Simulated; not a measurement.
# Cl8Pa2, PBE: a self-consistent calculation at fixed positions

Program: an electronic-structure code (development build), plane waves with its own PAW datasets. The cell is strained, with displaced atoms. It was generated, and needn't be a real material.

## Input

Lengths are in Å, energies in eV and positions fractional. Keys for the starting density, mixing and convergence are left out.

```yaml
crystal:
  lattice:
    - [-4.321269, 4.123337, 3.894114]
    - [4.208911, -3.893767, 3.511234]
    - [4.424064, 3.996562, -3.637049]
  atoms:
    - { symbol: Cl, position: [0.364686, 0.816208, 0.527666] }
    - { symbol: Cl, position: [0.77158, 0.74842, 0.435316] }
    - { symbol: Cl, position: [0.732525, 0.788371, 0.93199] }
    - { symbol: Cl, position: [0.800898, 0.354865, 0.068757] }
    - { symbol: Cl, position: [0.669425, 0.217456, 0.478064] }
    - { symbol: Cl, position: [0.236078, 0.677263, 0.944831] }
    - { symbol: Cl, position: [0.258852, 0.159411, 0.055003] }
    - { symbol: Cl, position: [0.235665, 0.283595, 0.586612] }
    - { symbol: Pa, position: [0.103217, 0.849029, 0.263011] }
    - { symbol: Pa, position: [0.876677, 0.109701, 0.761029] }
kpoints:
  mp_grid: { grid: [3, 3, 3], shift: [0.0, 0.5, 0.0] }
magnetization:
  spin_polarized: false
scf:
  occupations: { method: fermi_dirac }
  lower_state_search: "off"
hamiltonian:
  pseudopotentials: { kind: paw }
  xc: pbe
total_charge: 2
basis:
  ecutwfc: 420
```

## Result

- Free energy: -35961.2575 eV per cell, -3596.1257 eV per atom (its zero depends on the PAW datasets)
- Energy extrapolated to zero smearing: -35961.2554 eV per cell
- Valence electrons: 80
- k-points at the start of the run: 14
- Spin: not polarised

Electrons near each atom are the smooth valence density's integral over a sphere (radii in Å: Cl 1.28, Pa 1.40). The spheres may overlap, only waves up to 11 Å⁻¹ are summed, and the values aren't ionic charges.

| Atom | Electrons |
|---|---|
| Cl 1 | 6.37 |
| Cl 2 | 6.17 |
| Cl 3 | 6.19 |
| Cl 4 | 6.15 |
| Cl 5 | 6.18 |
| Cl 6 | 6.06 |
| Cl 7 | 6.16 |
| Cl 8 | 6.08 |
| Pa 9 | 9.56 |
| Pa 10 | 9.48 |

Long-wave Fourier components of the smooth valence density, as its integral over the cell times exp(-iG·r), in electrons:

| h k l | d, Å | Re | Im |
|---|---|---|---|
| 0 0 1 | 5.986 | -0.35 | 0.93 |
| 1 -1 0 | 5.833 | 0.22 | -0.38 |
| 1 0 -1 | 5.701 | 11.7 | 0.87 |
| 1 0 0 | 5.642 | 9.97 | 1.16 |
| 0 1 0 | 5.529 | 12.8 | 2.61 |
| 0 1 -1 | 5.298 | -12.3 | -1.05 |
| 1 -1 -1 | 4.314 | 19.1 | -2.83 |
| 1 -1 1 | 4.053 | -17.6 | 1.72 |
| 1 1 -1 | 3.696 | 1.87 | -2.00 |
| 2 -1 -1 | 3.436 | 0.24 | 0.23 |
| 0 1 1 | 3.418 | 2.57 | 1.24 |
| 1 0 -2 | 3.411 | -3.02 | -0.99 |
| 1 0 1 | 3.373 | 1.79 | -1.81 |
| 2 -1 0 | 3.354 | -1.10 | -0.20 |

This state isn't known to be the ground state.
